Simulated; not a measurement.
# LiCs2F6Ga, PBE: a self-consistent calculation at fixed positions

Program: an electronic-structure code (development build), plane waves with its own PAW datasets. The cell is disordered. It was generated, and needn't be a real material.

## Input

Lengths are in Å, energies in eV and positions fractional. Keys for the starting density, mixing and convergence are left out.

```yaml
crystal:
  lattice:
    - [5.252217, 0.813153, 0.759958]
    - [1.098491, 6.447161, -1.079226]
    - [-0.233812, -0.321155, 6.004409]
  atoms:
    - { symbol: Li, position: [0.810923, 0.342786, 0.639044] }
    - { symbol: Cs, position: [0.284528, 0.323484, 0.963826] }
    - { symbol: Cs, position: [0.971375, 0.786506, 0.583965] }
    - { symbol: F, position: [0.762238, 0.047361, 0.056071] }
    - { symbol: F, position: [0.222309, 0.81226, 0.996419] }
    - { symbol: F, position: [0.376857, 0.901458, 0.33643] }
    - { symbol: F, position: [0.00217, 0.012289, 0.218942] }
    - { symbol: F, position: [0.161277, 0.158635, 0.388626] }
    - { symbol: F, position: [0.733434, 0.427978, 0.115995] }
    - { symbol: Ga, position: [0.727871, 0.744178, 0.093372] }
kpoints:
  mp_grid: { grid: [4, 3, 3], shift: [0.5, 0.0, 0.0] }
magnetization:
  spin_polarized: false
scf:
  occupations: { method: fermi_dirac, width: 0.0349 }
  lower_state_search: "off"
hamiltonian:
  pseudopotentials: { kind: paw }
  xc: pbe
basis:
  ecutwfc: 420
```

## Result

- Free energy: -20172.1862 eV per cell, -2017.2186 eV per atom (its zero depends on the PAW datasets)
- Energy extrapolated to zero smearing: -20172.1650 eV per cell
- Valence electrons: 76
- k-points at the start of the run: 18
- Spin: not polarised

Electrons near each atom are the smooth valence density's integral over a sphere (radii in Å: Li 1.40, Cs 1.40, F 0.96, Ga 1.40). The spheres may overlap, only waves up to 11 Å⁻¹ are summed, and the values aren't ionic charges.

| Atom | Electrons |
|---|---|
| Li 1 | 2.32 |
| Cs 2 | 6.69 |
| Cs 3 | 6.70 |
| F 4 | 6.66 |
| F 5 | 6.64 |
| F 6 | 6.70 |
| F 7 | 6.62 |
| F 8 | 6.65 |
| F 9 | 6.66 |
| Ga 10 | 11.82 |

Long-wave Fourier components of the smooth valence density, as its integral over the cell times exp(-iG·r), in electrons:

| h k l | d, Å | Re | Im |
|---|---|---|---|
| 0 1 0 | 6.132 | 15.3 | 9.29 |
| 0 0 1 | 5.784 | 19.5 | -22.9 |
| 1 0 0 | 5.069 | 9.93 | 4.70 |
| 0 1 -1 | 4.890 | -5.80 | 16.5 |
| 1 1 0 | 4.707 | 0.91 | -8.42 |
| 1 0 1 | 4.180 | -0.68 | 12.3 |
| 0 1 1 | 3.749 | -0.65 | -4.96 |
| 1 1 -1 | 3.729 | 14.8 | 6.23 |
| 1 1 1 | 3.578 | -10.9 | 5.36 |
| 1 0 -1 | 3.528 | -7.81 | 13.2 |
| 1 -1 0 | 3.413 | 10.2 | -5.47 |
| 1 -1 1 | 3.342 | 3.56 | -4.36 |
| 1 2 0 | 3.093 | 4.05 | -1.40 |
| 0 2 0 | 3.066 | -5.83 | 9.38 |

This state isn't known to be the ground state.
